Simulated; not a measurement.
# C7H8, a composed functional: a self-consistent calculation at fixed positions

Program: an electronic-structure code (development build), plane waves with its own PAW datasets. The system is an isolated atom, molecule or cluster in a periodic box.

## Input

Lengths are in Å, energies in eV and positions fractional. Keys for the starting density, mixing and convergence are left out.

```yaml
crystal:
  lattice:
    - [16.556871, 0.0, 0.0]
    - [0.0, 12.489104, 0.0]
    - [0.0, 0.0, 15.133346]
  atoms:
    - { symbol: C, position: [0.52982269, 0.46660296, 0.439228801] }
    - { symbol: C, position: [0.55795777, 0.515158519, 0.515008088] }
    - { symbol: C, position: [0.497865963, 0.534954289, 0.583335991] }
    - { symbol: C, position: [0.413848101, 0.521060377, 0.556221661] }
    - { symbol: C, position: [0.395107769, 0.486325892, 0.480375265] }
    - { symbol: C, position: [0.452244451, 0.467905704, 0.411292484] }
    - { symbol: C, position: [0.645169294, 0.513288942, 0.542463416] }
    - { symbol: H, position: [0.572589383, 0.443739076, 0.388926727] }
    - { symbol: H, position: [0.519558344, 0.564651279, 0.646206313] }
    - { symbol: H, position: [0.371820034, 0.539839609, 0.611615806] }
    - { symbol: H, position: [0.323375259, 0.487619349, 0.458771067] }
    - { symbol: H, position: [0.436108945, 0.428700292, 0.353793687] }
    - { symbol: H, position: [0.676624741, 0.440647646, 0.536355302] }
    - { symbol: H, position: [0.674038011, 0.571299708, 0.494690575] }
    - { symbol: H, position: [0.651123409, 0.545584317, 0.608909571] }
kpoints:
  mp_grid: { grid: [1, 1, 1], shift: [0.0, 0.0, 0.0] }
magnetization:
  spin_polarized: false
scf:
  occupations: { method: gaussian, width: 0.0853 }
  lower_state_search: "off"
hamiltonian:
  pseudopotentials: { kind: paw }
  xc: { exchange: pbe, correlation: none }
basis:
  ecutwfc: 420
```

## Result

- Free energy: -1838.7661 eV per cell, -122.5844 eV per atom (its zero depends on the PAW datasets)
- Energy extrapolated to zero smearing: -1838.7661 eV per cell
- Valence electrons: 36
- k-points at the start of the run: 1
- Spin: not polarised

Electrons near each atom are the smooth valence density's integral over a sphere (radii in Å: C 1.06, H 0.66). The spheres may overlap, only waves up to 11 Å⁻¹ are summed, and the values aren't ionic charges.

| Atom | Electrons |
|---|---|
| C 1 | 4.81 |
| C 2 | 4.66 |
| C 3 | 4.47 |
| C 4 | 4.80 |
| C 5 | 4.74 |
| C 6 | 4.75 |
| C 7 | 4.64 |
| H 8 | 0.90 |
| H 9 | 0.88 |
| H 10 | 0.85 |
| H 11 | 0.73 |
| H 12 | 0.95 |
| H 13 | 0.92 |
| H 14 | 0.84 |
| H 15 | 0.88 |

Long-wave Fourier components of the smooth valence density, as its integral over the cell times exp(-iG·r), in electrons:

| h k l | d, Å | Re | Im |
|---|---|---|---|
| 1 0 0 | 16.557 | -29.4 | 0.69 |
| 0 0 1 | 15.133 | -31.9 | 1.25 |
| 0 1 0 | 12.489 | -34.0 | 0.27 |
| 1 0 1 | 11.170 | 24.5 | -1.38 |
| 1 0 -1 | 11.170 | 27.3 | -0.28 |
| 1 1 0 | 9.971 | 27.2 | -0.61 |
| 1 -1 0 | 9.971 | 28.5 | -0.51 |
| 0 1 1 | 9.633 | 27.8 | -1.49 |
| 0 1 -1 | 9.633 | 32.7 | 0.95 |
| 1 1 1 | 8.326 | -20.5 | 1.48 |
| 1 1 -1 | 8.326 | -27.5 | 0.06 |
| 1 -1 1 | 8.326 | -26.0 | 1.02 |
| 1 -1 -1 | 8.326 | -24.2 | 0.24 |
| 2 0 0 | 8.278 | 14.9 | 0.70 |

This state isn't known to be the ground state.
